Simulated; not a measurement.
# C5OCl3H3, a composed functional: a self-consistent calculation at fixed positions

Program: an electronic-structure code (development build), plane waves with its own PAW datasets. The system is an isolated atom, molecule or cluster in a periodic box.

## Input

Lengths are in Å, energies in eV and positions fractional. Keys for the starting density, mixing and convergence are left out.

```yaml
crystal:
  lattice:
    - [11.640489, 0.0, 0.0]
    - [0.0, 13.482069, 0.0]
    - [0.0, 0.0, 10.808295]
  atoms:
    - { symbol: C, position: [0.548121164, 0.42633942, 0.372722119] }
    - { symbol: C, position: [0.500396809, 0.527362865, 0.401505582] }
    - { symbol: O, position: [0.572385627, 0.605761044, 0.443415548] }
    - { symbol: C, position: [0.587023422, 0.606290576, 0.572587769] }
    - { symbol: C, position: [0.386423547, 0.541930152, 0.387669298] }
    - { symbol: C, position: [0.595793559, 0.348409332, 0.356970938] }
    - { symbol: Cl, position: [0.512960479, 0.511522457, 0.65347207] }
    - { symbol: H, position: [0.678245807, 0.597782929, 0.593180354] }
    - { symbol: Cl, position: [0.541214779, 0.722195738, 0.632360051] }
    - { symbol: H, position: [0.333495682, 0.481144895, 0.351785] }
    - { symbol: Cl, position: [0.321754193, 0.6591931, 0.416071737] }
    - { symbol: H, position: [0.642055528, 0.277804262, 0.34652793] }
kpoints:
  mp_grid: { grid: [1, 1, 1], shift: [0.0, 0.0, 0.0] }
magnetization:
  spin_polarized: false
scf:
  occupations: { method: fixed }
  lower_state_search: "off"
hamiltonian:
  pseudopotentials: { kind: paw }
  xc: { exchange: rpbe, correlation: none }
basis:
  ecutwfc: 420
```

## Result

- Free energy: -5033.8275 eV per cell, -419.4856 eV per atom (its zero depends on the PAW datasets)
- Valence electrons: 50
- k-points at the start of the run: 1
- Spin: not polarised

Electrons near each atom are the smooth valence density's integral over a sphere (radii in Å: C 1.06, O 0.95, Cl 1.28, H 0.66). The spheres may overlap, only waves up to 11 Å⁻¹ are summed, and the values aren't ionic charges.

| Atom | Electrons |
|---|---|
| C 1 | 4.54 |
| C 2 | 4.71 |
| O 3 | 5.94 |
| C 4 | 4.56 |
| C 5 | 4.41 |
| C 6 | 4.45 |
| Cl 7 | 6.34 |
| H 8 | 0.89 |
| Cl 9 | 6.32 |
| H 10 | 0.86 |
| Cl 11 | 6.27 |
| H 12 | 0.82 |

Long-wave Fourier components of the smooth valence density, as its integral over the cell times exp(-iG·r), in electrons:

| h k l | d, Å | Re | Im |
|---|---|---|---|
| 0 1 0 | 13.482 | -34.4 | 15.2 |
| 1 0 0 | 11.640 | -39.7 | 2.39 |
| 0 0 1 | 10.808 | -35.7 | -4.77 |
| 1 1 0 | 8.811 | 31.2 | -12.1 |
| 1 -1 0 | 8.811 | 24.3 | 9.89 |
| 0 1 1 | 8.433 | 19.0 | -7.62 |
| 0 1 -1 | 8.433 | 30.4 | -17.5 |
| 1 0 1 | 7.920 | 23.9 | 0.20 |
| 1 0 -1 | 7.920 | 32.0 | -2.89 |
| 1 1 1 | 6.829 | -13.3 | 0.81 |
| 1 1 -1 | 6.829 | -30.7 | 18.8 |
| 1 -1 1 | 6.829 | -20.9 | -4.77 |
| 1 -1 -1 | 6.829 | -14.1 | -11.4 |
| 0 2 0 | 6.741 | 7.49 | -14.3 |

This state isn't known to be the ground state.
